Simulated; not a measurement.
# Ba2CaOsI6, RPBE: a self-consistent calculation at fixed positions

Program: an electronic-structure code (development build), plane waves with its own PAW datasets. The cell is a known structure type with other elements put in, then strained and with its atoms displaced. It was generated, and needn't be a real material.

## Input

Lengths are in Å, energies in eV and positions fractional. Keys for the starting density, mixing and convergence are left out.

```yaml
crystal:
  lattice:
    - [0.201526, 5.697878, 5.584353]
    - [5.607684, 0.098626, 5.687253]
    - [5.402578, 5.595672, 0.303733]
  atoms:
    - { symbol: Ba, position: [0.235447, 0.228472, 0.265885] }
    - { symbol: Ba, position: [0.744543, 0.777775, 0.745048] }
    - { symbol: Ca, position: [0.491438, 0.51491, 0.504021] }
    - { symbol: Os, position: [0.979944, 0.003758, 0.026421] }
    - { symbol: I, position: [0.785552, 0.227346, 0.249029] }
    - { symbol: I, position: [0.221119, 0.772532, 0.23311] }
    - { symbol: I, position: [0.228604, 0.782289, 0.730849] }
    - { symbol: I, position: [0.784812, 0.223399, 0.767954] }
    - { symbol: I, position: [0.236072, 0.229636, 0.7727] }
    - { symbol: I, position: [0.762259, 0.764649, 0.238796] }
kpoints:
  mp_grid: { grid: [3, 3, 3], shift: [0.5, 0.5, 0.0] }
magnetization:
  spin_polarized: false
scf:
  occupations: { method: fermi_dirac }
  lower_state_search: "off"
hamiltonian:
  pseudopotentials: { kind: paw }
  xc: rpbe
basis:
  ecutwfc: 420
```

## Result

- Free energy: -70274.2907 eV per cell, -7027.4291 eV per atom (its zero depends on the PAW datasets)
- Energy extrapolated to zero smearing: -70274.1935 eV per cell
- Valence electrons: 148
- k-points at the start of the run: 14
- Spin: not polarised

Electrons near each atom are the smooth valence density's integral over a sphere (radii in Å: Ba 1.40, Ca 1.40, Os 1.40, I 1.40). The spheres may overlap, only waves up to 11 Å⁻¹ are summed, and the values aren't ionic charges.

| Atom | Electrons |
|---|---|
| Ba 1 | 7.33 |
| Ba 2 | 7.31 |
| Ca 3 | 8.68 |
| Os 4 | 15.38 |
| I 5 | 15.34 |
| I 6 | 15.28 |
| I 7 | 15.25 |
| I 8 | 15.26 |
| I 9 | 15.23 |
| I 10 | 15.28 |

Long-wave Fourier components of the smooth valence density, as its integral over the cell times exp(-iG·r), in electrons:

| h k l | d, Å | Re | Im |
|---|---|---|---|
| 1 1 1 | 6.576 | 9.06 | -0.41 |
| 0 1 0 | 6.425 | 21.0 | 0.36 |
| 1 0 0 | 6.254 | 19.5 | 1.02 |
| 0 0 1 | 6.104 | 8.98 | -2.31 |
| 1 0 1 | 5.595 | 37.2 | -0.47 |
| 1 1 0 | 5.470 | 37.1 | -2.50 |
| 0 1 1 | 5.393 | 36.3 | -3.90 |
| 1 2 1 | 3.992 | 3.80 | -1.21 |
| 2 1 1 | 3.984 | 4.71 | 0.89 |
| 1 -1 0 | 3.888 | 6.11 | 4.28 |
| 1 1 2 | 3.878 | 4.15 | -5.63 |
| 0 1 -1 | 3.842 | 3.74 | -2.57 |
| 1 0 -1 | 3.705 | 3.07 | 5.86 |
| 2 1 2 | 3.412 | -10.5 | -0.61 |

This state isn't known to be the ground state.
